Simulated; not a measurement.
# Ni2HoSi2, a composed functional: a self-consistent calculation at fixed positions

Program: an electronic-structure code (development build), plane waves with its own PAW datasets. The cell is strained, with displaced atoms. It was generated, and needn't be a real material.

## Input

Lengths are in Å, energies in eV and positions fractional. Keys for the starting density, mixing and convergence are left out.

```yaml
crystal:
  lattice:
    - [0.013043, 3.995541, -0.003751]
    - [4.05077, 0.013043, 0.005392]
    - [2.025385, 2.00883, -4.85857]
  atoms:
    - { symbol: Ni, position: [0.762589, 0.265995, 0.49916] }
    - { symbol: Ni, position: [0.220865, 0.730676, 0.517462] }
    - { symbol: Ho, position: [0.071959, 0.010926, 0.962008] }
    - { symbol: Si, position: [0.358024, 0.419426, 0.263361] }
    - { symbol: Si, position: [0.562673, 0.572803, 0.815186] }
kpoints:
  mp_grid: { grid: [5, 5, 4], shift: [0.0, 0.0, 0.5] }
magnetization:
  spin_polarized: false
scf:
  occupations: { method: fermi_dirac }
  lower_state_search: "off"
hamiltonian:
  pseudopotentials: { kind: paw }
  xc: { exchange: { rpbe: 0.28, rpw86: 0.72 }, correlation: pbe }
basis:
  ecutwfc: 420
```

## Result

- Free energy: -24382.4294 eV per cell, -4876.4859 eV per atom (its zero depends on the PAW datasets)
- Energy extrapolated to zero smearing: -24382.0645 eV per cell
- Valence electrons: 65
- k-points at the start of the run: 50
- Spin: not polarised

Electrons near each atom are the smooth valence density's integral over a sphere (radii in Å: Ni 1.38, Ho 1.40, Si 1.40). The spheres may overlap, only waves up to 11 Å⁻¹ are summed, and the values aren't ionic charges.

| Atom | Electrons |
|---|---|
| Ni 1 | 17.75 |
| Ni 2 | 17.78 |
| Ho 3 | 19.02 |
| Si 4 | 3.92 |
| Si 5 | 3.72 |

Long-wave Fourier components of the smooth valence density, as the integral over the cell of the density times exp(-iG·r), in electrons:

| h k l | d, Å | Re | Im |
|---|---|---|---|
| 0 0 1 | 4.859 | -14.4 | 5.57 |
| 0 1 0 | 3.743 | 8.90 | -1.16 |
| 0 1 1 | 3.735 | 14.7 | 3.04 |
| 1 0 1 | 3.698 | 10.3 | -3.32 |
| 1 0 0 | 3.693 | 15.0 | -7.27 |
| 1 1 1 | 2.854 | -11.8 | -3.86 |
| 1 -1 0 | 2.835 | -12.7 | -5.52 |
| 0 1 -1 | 2.533 | 15.8 | -3.27 |
| 0 1 2 | 2.527 | 11.7 | 4.37 |
| 1 0 2 | 2.519 | 12.8 | 0.13 |
| 1 0 -1 | 2.514 | 4.88 | -7.80 |
| 1 1 0 | 2.461 | 34.1 | -4.14 |
| 1 1 2 | 2.460 | 35.6 | -1.50 |
| 1 -1 1 | 2.452 | 36.1 | -1.95 |

This state isn't known to be the ground state. Spin polarisation was switched off, and a magnetic state may lie much lower.
